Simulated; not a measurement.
# Hf3PrBi2, r2SCAN: a self-consistent calculation at fixed positions

Program: an electronic-structure code (development build), plane waves with its own PAW datasets. The cell is a known structure type with other elements put in, then strained and with its atoms displaced. It was generated, and needn't be a real material.

## Input

Lengths are in Å, energies in eV and positions fractional. Keys for the starting density, mixing and convergence are left out.

```yaml
crystal:
  lattice:
    - [4.935695, 0.055228, -0.007782]
    - [-2.420019, 4.180867, 0.02724]
    - [-0.012486, 0.043262, 7.996372]
  atoms:
    - { symbol: Hf, position: [0.397842, 0.655857, 0.663284], spin: 0.0 }
    - { symbol: Hf, position: [0.648484, 0.299249, 0.36355], spin: 0.0 }
    - { symbol: Hf, position: [0.018948, 0.96184, 0.479052], spin: 0.0 }
    - { symbol: Pr, position: [0.940864, 0.926703, 0.939537], spin: 2.0 }
    - { symbol: Bi, position: [0.317418, 0.617049, 0.242281], spin: 0.0 }
    - { symbol: Bi, position: [0.514335, 0.226972, 0.753061], spin: 0.0 }
kpoints:
  mp_grid: { grid: [4, 4, 3], shift: [0.0, 0.5, 0.0] }
magnetization:
  spin_polarized: true
scf:
  occupations: { method: fermi_dirac, width: 0.0223 }
hamiltonian:
  pseudopotentials: { kind: paw }
  xc: r2scan
basis:
  ecutwfc: 500
```

## Result

- Free energy: -78968.3569 eV per cell, -13161.3928 eV per atom (its zero depends on the PAW datasets)
- Energy extrapolated to zero smearing: -78968.3521 eV per cell
- Valence electrons: 121
- k-points at the start of the run: 24
- Spin: collinear
- Total spin moment of the cell: about 4.3 μB

Electrons near each atom are the smooth valence density's integral over a sphere (radii in Å: Hf 1.40, Pr 1.40, Bi 1.40). The spheres may overlap, only waves up to 11 Å⁻¹ are summed, and the values aren't ionic charges. The spin moments are the program's own, from other spheres that don't overlap.

| Atom | Electrons | Spin moment, μB |
|---|---|---|
| Hf 1 | 24.19 | -0.02 |
| Hf 2 | 24.01 | 0.53 |
| Hf 3 | 24.04 | 0.30 |
| Pr 4 | 10.51 | 2.47 |
| Bi 5 | 12.98 | -0.03 |
| Bi 6 | 13.34 | -0.01 |

Long-wave Fourier components of the smooth valence density, as its integral over the cell times exp(-iG·r), in electrons:

| h k l | d, Å | Re | Im |
|---|---|---|---|
| 0 0 1 | 7.996 | -41.3 | 3.49 |
| 1 0 0 | 4.299 | -15.9 | -3.99 |
| 1 -1 0 | 4.215 | 8.79 | -4.31 |
| 0 1 0 | 4.207 | 3.28 | 2.75 |
| 0 0 2 | 3.998 | -7.35 | 12.2 |
| 1 0 1 | 3.791 | 13.5 | -10.3 |
| 1 0 -1 | 3.782 | -8.48 | 10.5 |
| 1 -1 -1 | 3.742 | 7.18 | -2.12 |
| 0 1 1 | 3.740 | -16.3 | 6.08 |
| 1 -1 1 | 3.716 | -14.6 | 15.7 |
| 0 1 -1 | 3.707 | 9.01 | -1.40 |
| 1 0 2 | 2.932 | 14.5 | 18.6 |
| 1 0 -2 | 2.924 | 62.7 | -1.47 |
| 0 1 2 | 2.914 | 55.9 | 15.5 |

This state isn't known to be the ground state. An open f shell has many self-consistent states, and a run often ends in a higher one.
